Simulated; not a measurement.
# MnCoFeRh, PBEsol: a self-consistent calculation at fixed positions

Program: an electronic-structure code (development build), plane waves with its own PAW datasets. The cell is a known structure type with other elements put in, at an estimated volume, with no exact symmetry. It was generated, and needn't be a real material.

## Input

Lengths are in Å, energies in eV and positions fractional. Keys for the starting density, mixing and convergence are left out.

```yaml
crystal:
  lattice:
    - [3.44820601, 0.0829143, 0.09920605]
    - [0.01705834, 3.7444983, 0.04037533]
    - [-0.00554026, 0.05591064, 3.61854564]
  atoms:
    - { symbol: Mn, position: [0.012991154, 0.009504761, 0.997738671], spin: 3.56, spin_axis: [0.0, 0.0, 1.0] }
    - { symbol: Co, position: [0.986271241, 0.48972124, 0.516188693], spin: 2.37, spin_axis: [0.86603, 0.0, -0.5] }
    - { symbol: Fe, position: [0.503442766, 0.98841584, 0.511302831], spin: 3.16, spin_axis: [-0.86603, 0.0, -0.5] }
    - { symbol: Rh, position: [0.502356946, 0.485309235, 0.001949054] }
kpoints:
  mp_grid: { grid: [5, 5, 5], shift: [0.0, 0.5, 0.0] }
magnetization:
  noncollinear: true
  spin_orbit: false
scf:
  occupations: { method: gaussian, width: 0.0416 }
hamiltonian:
  pseudopotentials: { kind: paw }
  xc: pbesol
basis:
  ecutwfc: 420
```

## Result

The moments were held by a constraint that the input above leaves out: spin_locking {"lock_directions": true}.

- Free energy: -19749.1510 eV per cell, -4937.2877 eV per atom (its zero depends on the PAW datasets)
- Energy extrapolated to zero smearing: -19749.1479 eV per cell
- Valence electrons: 65
- k-points at the start of the run: 63
- Spin: spinor wavefunctions
- Total spin moment of the cell: about (-1.5, 0.0, 1.1) μB

Electrons near each atom are the smooth valence density's integral over a sphere (radii in Å: Mn 1.40, Co 1.39, Fe 1.40, Rh 1.40). The spheres may overlap, only waves up to 11 Å⁻¹ are summed, and the values aren't ionic charges. The spin moments are the program's own, under a smooth weight round each atom that overlaps its neighbours', so an atom can show some of a neighbour's spin and they needn't add up to the total.

| Atom | Electrons | Spin moment (x, y, z), μB |
|---|---|---|
| Mn 1 | 14.97 | -0.01, 0.00, 2.19 |
| Co 2 | 17.14 | 0.24, 0.00, -0.14 |
| Fe 3 | 16.07 | -1.72, 0.00, -0.96 |
| Rh 4 | 16.68 | -0.01, 0.00, 0.00 |

Long-wave Fourier components of the smooth valence density, as its integral over the cell times exp(-iG·r), in electrons:

| h k l | d, Å | Re | Im |
|---|---|---|---|
| 0 1 0 | 3.742 | -1.93 | -1.83 |
| 0 0 1 | 3.616 | -2.43 | 2.31 |
| 1 0 0 | 3.448 | 0.47 | 0.68 |
| 0 1 1 | 2.634 | 1.26 | -1.65 |
| 1 1 0 | 2.572 | -3.29 | -2.88 |
| 0 1 -1 | 2.568 | 1.29 | -1.24 |
| 1 0 1 | 2.530 | -1.09 | -1.15 |
| 1 -1 0 | 2.501 | -3.38 | -0.45 |
| 1 0 -1 | 2.463 | -0.83 | -2.45 |
| 1 1 1 | 2.134 | 34.0 | -0.22 |
| 1 1 -1 | 2.060 | 32.4 | 2.91 |
| 1 -1 1 | 2.059 | 32.7 | -3.07 |
| 1 -1 -1 | 2.054 | 32.7 | 0.07 |
| 0 2 0 | 1.871 | 29.3 | 2.55 |
